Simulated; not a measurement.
# Mo2C3Er2, PBE +U: a self-consistent calculation at fixed positions

Program: an electronic-structure code (development build), plane waves with its own PAW datasets. The cell is a slab in vacuum. It was generated, and needn't be a real material.

## Input

Lengths are in Å, energies in eV and positions fractional. Keys for the starting density, mixing and convergence are left out.

```yaml
crystal:
  lattice:
    - [5.691549, 0.0, 0.0]
    - [2.124483, -5.68149, 0.0]
    - [0.0, 0.0, 15.642347]
  atoms:
    - { symbol: Mo, position: [0.73376, 0.154655, 0.167785], spin: -2.0 }
    - { symbol: Mo, position: [0.352201, 0.62699, 0.104701], spin: -2.0 }
    - { symbol: C, position: [0.049157, 0.89047, 0.138497] }
    - { symbol: Er, position: [0.839357, 0.741544, 0.009224], spin: 3.0 }
    - { symbol: Er, position: [0.194601, 0.162003, 0.060688], spin: 3.0 }
    - { symbol: C, position: [0.761423, 0.43746, 0.090629] }
    - { symbol: C, position: [0.321263, 0.33981, 0.187848] }
kpoints:
  mp_grid: { grid: [4, 3, 1], shift: [0.5, 0.5, 0.0] }
magnetization:
  spin_polarized: true
scf:
  occupations: { method: fermi_dirac }
hamiltonian:
  pseudopotentials: { kind: paw }
  xc: pbe
  hubbard:
    projectors: all-electron-ortho-atomic
    sites: [{ species: Er, l: f, u_eff: 5.75 }]
basis:
  ecutwfc: 420
```

## Result

- Free energy: -34828.9687 eV per cell, -4975.5670 eV per atom (its zero depends on the PAW datasets)
- Energy extrapolated to zero smearing: -34828.8436 eV per cell
- Valence electrons: 84
- k-points at the start of the run: 6
- Spin: collinear
- Total spin moment of the cell: about 5.3 μB

Electrons near each atom are the smooth valence density's integral over a sphere (radii in Å: Mo 1.40, C 1.06, Er 1.40). The spheres may overlap, only waves up to 11 Å⁻¹ are summed, and the values aren't ionic charges. The spin moments are the program's own, from other spheres that don't overlap.

| Atom | Electrons | Spin moment, μB |
|---|---|---|
| Mo 1 | 12.62 | -0.25 |
| Mo 2 | 12.67 | -0.15 |
| C 3 | 3.86 | 0.03 |
| Er 4 | 19.80 | 2.81 |
| Er 5 | 19.85 | 2.98 |
| C 6 | 3.60 | 0.03 |
| C 7 | 3.39 | 0.07 |

Long-wave Fourier components of the smooth valence density, as its integral over the cell times exp(-iG·r), in electrons:

| h k l | d, Å | Re | Im |
|---|---|---|---|
| 0 0 1 | 15.642 | 66.3 | -38.4 |
| 0 0 2 | 7.821 | 29.8 | -49.5 |
| 0 1 0 | 5.681 | 4.71 | -0.46 |
| 0 1 1 | 5.340 | -6.41 | 2.05 |
| 0 1 -1 | 5.340 | 12.8 | 7.72 |
| 1 0 0 | 5.331 | 10.3 | -0.59 |
| 0 0 3 | 5.214 | 3.85 | -34.4 |
| 1 0 1 | 5.046 | 8.19 | -0.39 |
| 1 0 -1 | 5.046 | 14.6 | -1.89 |
| 1 1 0 | 4.820 | -5.50 | 3.85 |
| 1 1 1 | 4.606 | -7.26 | -10.0 |
| 1 1 -1 | 4.606 | -14.9 | 8.90 |
| 0 1 2 | 4.597 | -9.12 | 11.2 |
| 0 1 -2 | 4.597 | 9.98 | 17.1 |

This state isn't known to be the ground state. An open f shell has many self-consistent states, and a run often ends in a higher one.
